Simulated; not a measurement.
# Na2As4In2K4, r2SCAN: a self-consistent calculation at fixed positions

Program: an electronic-structure code (development build), plane waves with its own PAW datasets. The cell is disordered. It was generated, and needn't be a real material.

## Input

Lengths are in Å, energies in eV and positions fractional. Keys for the starting density, mixing and convergence are left out.

```yaml
crystal:
  lattice:
    - [6.293298, -0.522508, 1.31806]
    - [-2.240729, 7.832484, -1.28095]
    - [-0.037489, -0.756141, 8.083699]
  atoms:
    - { symbol: Na, position: [0.562288, 0.099446, 0.800598] }
    - { symbol: Na, position: [0.49029, 0.432518, 0.710791] }
    - { symbol: As, position: [0.170611, 0.610831, 0.71232] }
    - { symbol: As, position: [0.139098, 0.899684, 0.647424] }
    - { symbol: As, position: [0.039592, 0.20625, 0.8606] }
    - { symbol: As, position: [0.893561, 0.513866, 0.985807] }
    - { symbol: In, position: [0.227951, 0.864002, 0.057327] }
    - { symbol: In, position: [0.486613, 0.382157, 0.187078] }
    - { symbol: K, position: [0.73708, 0.832638, 0.969098] }
    - { symbol: K, position: [0.076072, 0.168542, 0.455602] }
    - { symbol: K, position: [0.555326, 0.78399, 0.426013] }
    - { symbol: K, position: [0.957753, 0.545211, 0.370847] }
kpoints:
  mp_grid: { grid: [3, 3, 3], shift: [0.5, 0.0, 0.5] }
magnetization:
  spin_polarized: false
scf:
  occupations: { method: fermi_dirac }
  lower_state_search: "off"
hamiltonian:
  pseudopotentials: { kind: paw }
  xc: r2scan
basis:
  ecutwfc: 500
```

## Result

- Free energy: -39830.0213 eV per cell, -3319.1684 eV per atom (its zero depends on the PAW datasets)
- Energy extrapolated to zero smearing: -39829.9237 eV per cell
- Valence electrons: 140
- k-points at the start of the run: 14
- Spin: not polarised

Electrons near each atom are the smooth valence density's integral over a sphere (radii in Å: Na 1.40, As 1.40, In 1.40, K 1.40). The spheres may overlap, only waves up to 11 Å⁻¹ are summed, and the values aren't ionic charges.

| Atom | Electrons |
|---|---|
| Na 1 | 8.27 |
| Na 2 | 8.22 |
| As 3 | 13.92 |
| As 4 | 13.94 |
| As 5 | 13.80 |
| As 6 | 13.95 |
| In 7 | 11.35 |
| In 8 | 11.36 |
| K 9 | 7.89 |
| K 10 | 7.86 |
| K 11 | 7.86 |
| K 12 | 7.88 |

Long-wave Fourier components of the smooth valence density, as the integral over the cell of the density times exp(-iG·r), in electrons:

| h k l | d, Å | Re | Im |
|---|---|---|---|
| 0 0 1 | 7.812 | 15.1 | 28.1 |
| 0 1 0 | 7.522 | -9.43 | 7.44 |
| 0 1 -1 | 5.989 | -4.58 | -13.8 |
| 1 0 0 | 5.934 | 19.8 | -18.2 |
| 1 -1 0 | 5.699 | -6.34 | -14.1 |
| 1 -1 1 | 5.312 | -12.9 | -17.1 |
| 1 0 1 | 5.049 | 17.2 | 26.4 |
| 0 1 1 | 4.986 | -3.22 | 2.98 |
| 1 0 -1 | 4.456 | -10.1 | -1.48 |
| 1 -1 -1 | 4.120 | -1.36 | 0.90 |
| 1 1 0 | 4.037 | 6.00 | -6.93 |
| 0 0 2 | 3.906 | -1.82 | 1.68 |
| 1 -2 1 | 3.863 | 3.12 | -1.37 |
| 1 -2 0 | 3.820 | -1.27 | 27.5 |

This state isn't known to be the ground state.
